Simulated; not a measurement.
# N2H12B2Pb4Y2, a composed functional: a self-consistent calculation at fixed positions

Program: an electronic-structure code (development build), plane waves with its own PAW datasets. The cell is a stack of two films. It was generated, and needn't be a real material.

## Input

Lengths are in Å, energies in eV and positions fractional. Keys for the starting density, mixing and convergence are left out.

```yaml
crystal:
  lattice:
    - [7.871523, -0.042545, 0.065901]
    - [-0.025379, 4.705814, 0.010275]
    - [0.073262, 0.019149, 8.799172]
  atoms:
    - { symbol: "N", position: [0.816325, 0.401333, 0.194491] }
    - { symbol: "N", position: [0.33228, 0.901199, 0.207725] }
    - { symbol: H, position: [0.915607, 0.419588, 0.281279] }
    - { symbol: H, position: [0.230395, 0.927565, 0.120567] }
    - { symbol: H, position: [0.702134, 0.483233, 0.213966] }
    - { symbol: H, position: [0.447334, 0.976193, 0.189272] }
    - { symbol: H, position: [0.855361, 0.474005, 0.101347] }
    - { symbol: H, position: [0.28904, 0.973262, 0.298067] }
    - { symbol: B, position: [0.796386, 0.083398, 0.176315] }
    - { symbol: B, position: [0.34971, 0.579666, 0.225062] }
    - { symbol: H, position: [0.688955, 0.026408, 0.081217] }
    - { symbol: H, position: [0.455392, 0.51961, 0.32122] }
    - { symbol: H, position: [0.72918, 0.986607, 0.281937] }
    - { symbol: H, position: [0.417134, 0.482592, 0.119811] }
    - { symbol: H, position: [0.931651, 0.979557, 0.128406] }
    - { symbol: H, position: [0.212906, 0.485497, 0.268439] }
    - { symbol: Pb, position: [0.290532, 0.832986, 0.486048] }
    - { symbol: Pb, position: [0.029694, 0.339989, 0.555192] }
    - { symbol: "Y", position: [0.047533, 0.834242, 0.824161] }
    - { symbol: "Y", position: [0.418944, 0.335349, 0.723924] }
    - { symbol: Pb, position: [0.698653, 0.8349, 0.647488] }
    - { symbol: Pb, position: [0.768058, 0.3306, 0.899574] }
kpoints:
  mp_grid: { grid: [3, 4, 2], shift: [0.5, 0.0, 0.0] }
magnetization:
  spin_polarized: false
scf:
  occupations: { method: fermi_dirac }
  lower_state_search: "off"
hamiltonian:
  pseudopotentials: { kind: paw }
  xc: { exchange: { rpw86: 0.52, pbe: 0.48 }, correlation: lda }
basis:
  ecutwfc: 420
```

## Result

- Free energy: -57318.8659 eV per cell, -2605.4030 eV per atom (its zero depends on the PAW datasets)
- Energy extrapolated to zero smearing: -57318.7603 eV per cell
- Valence electrons: 106
- k-points at the start of the run: 14
- Spin: not polarised

Electrons near each atom are the smooth valence density's integral over a sphere (radii in Å: N 1.02, H 0.66, B 1.15, Pb 1.40, Y 1.40). The spheres may overlap, only waves up to 11 Å⁻¹ are summed, and the values aren't ionic charges.

| Atom | Electrons |
|---|---|
| N 1 | 5.73 |
| N 2 | 5.73 |
| H 3 | 0.81 |
| H 4 | 0.79 |
| H 5 | 1.00 |
| H 6 | 1.03 |
| H 7 | 1.19 |
| H 8 | 1.24 |
| B 9 | 3.94 |
| B 10 | 3.96 |
| H 11 | 0.82 |
| H 12 | 0.81 |
| H 13 | 0.85 |
| H 14 | 0.85 |
| H 15 | 0.80 |
| H 16 | 0.82 |
| Pb 17 | 12.22 |
| Pb 18 | 12.11 |
| Y 19 | 8.84 |
| Y 20 | 8.82 |
| Pb 21 | 12.10 |
| Pb 22 | 12.20 |

Long-wave Fourier components of the smooth valence density, as its integral over the cell times exp(-iG·r), in electrons:

| h k l | d, Å | Re | Im |
|---|---|---|---|
| 0 0 1 | 8.798 | -12.0 | 16.2 |
| 1 0 0 | 7.870 | 5.18 | 3.63 |
| 1 0 1 | 5.915 | -8.52 | 21.6 |
| 1 0 -1 | 5.818 | 9.59 | 13.4 |
| 0 1 0 | 4.706 | -0.23 | 0.00 |
| 0 0 2 | 4.399 | -7.42 | -11.2 |
| 0 1 1 | 4.157 | -1.08 | -10.5 |
| 0 1 -1 | 4.142 | -5.96 | -8.50 |
| 1 -1 0 | 4.058 | -15.7 | 0.91 |
| 1 1 0 | 4.020 | 9.17 | -11.5 |
| 2 0 0 | 3.935 | -15.7 | 11.0 |
| 1 0 2 | 3.868 | 12.1 | -0.24 |
| 1 0 -2 | 3.813 | 6.42 | -8.73 |
| 1 -1 1 | 3.692 | 1.80 | -1.81 |

This state isn't known to be the ground state.
